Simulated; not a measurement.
# P2Cu2Li, PBE: a self-consistent calculation at fixed positions

Program: an electronic-structure code (development build), plane waves with its own PAW datasets. The cell is strained, with displaced atoms. It was generated, and needn't be a real material.

## Input

Lengths are in Å, energies in eV and positions fractional. Keys for the starting density, mixing and convergence are left out.

```yaml
crystal:
  lattice:
    - [-0.004166, 3.969652, 0.005584]
    - [3.990651, -0.004166, 0.006999]
    - [1.984644, 1.975884, -4.880613]
  atoms:
    - { symbol: P, position: [0.364424, 0.385345, 0.236863] }
    - { symbol: P, position: [0.617668, 0.591813, 0.763757] }
    - { symbol: Cu, position: [0.733833, 0.236267, 0.524877] }
    - { symbol: Cu, position: [0.285187, 0.75292, 0.499309] }
    - { symbol: Li, position: [0.985431, 0.976756, 0.008202] }
kpoints:
  mp_grid: { grid: [5, 5, 4], shift: [0.0, 0.0, 0.5] }
magnetization:
  spin_polarized: false
scf:
  occupations: { method: fermi_dirac }
  lower_state_search: "off"
hamiltonian:
  pseudopotentials: { kind: paw }
  xc: pbe
basis:
  ecutwfc: 420
```

## Result

- Free energy: -14967.8332 eV per cell, -2993.5666 eV per atom (its zero depends on the PAW datasets)
- Energy extrapolated to zero smearing: -14967.8083 eV per cell
- Valence electrons: 51
- k-points at the start of the run: 50
- Spin: not polarised

Electrons near each atom are the smooth valence density's integral over a sphere (radii in Å: P 1.39, Cu 1.40, Li 1.40). The spheres may overlap, only waves up to 11 Å⁻¹ are summed, and the values aren't ionic charges.

| Atom | Electrons |
|---|---|
| P 1 | 4.62 |
| P 2 | 4.76 |
| Cu 3 | 18.73 |
| Cu 4 | 18.72 |
| Li 5 | 2.43 |

Long-wave Fourier components of the smooth valence density, as its integral over the cell times exp(-iG·r), in electrons:

| h k l | d, Å | Re | Im |
|---|---|---|---|
| 0 0 1 | 4.887 | -30.9 | 2.45 |
| 0 1 0 | 3.699 | -0.41 | 0.06 |
| 0 1 1 | 3.690 | -0.49 | -0.08 |
| 1 0 0 | 3.682 | -6.60 | 0.29 |
| 1 0 1 | 3.674 | 0.66 | -0.47 |
| 1 -1 0 | 2.817 | -23.3 | 2.49 |
| 1 1 1 | 2.811 | -23.2 | 3.57 |
| 0 1 -1 | 2.528 | -0.69 | 0.03 |
| 1 0 -1 | 2.522 | 9.47 | 0.43 |
| 0 1 2 | 2.519 | 0.29 | 0.52 |
| 1 0 2 | 2.515 | 2.87 | 0.06 |
| 0 0 2 | 2.443 | 25.0 | -4.08 |
| 1 1 0 | 2.442 | 27.3 | -0.27 |
| 1 -1 1 | 2.441 | 27.7 | -4.59 |

This state isn't known to be the ground state.
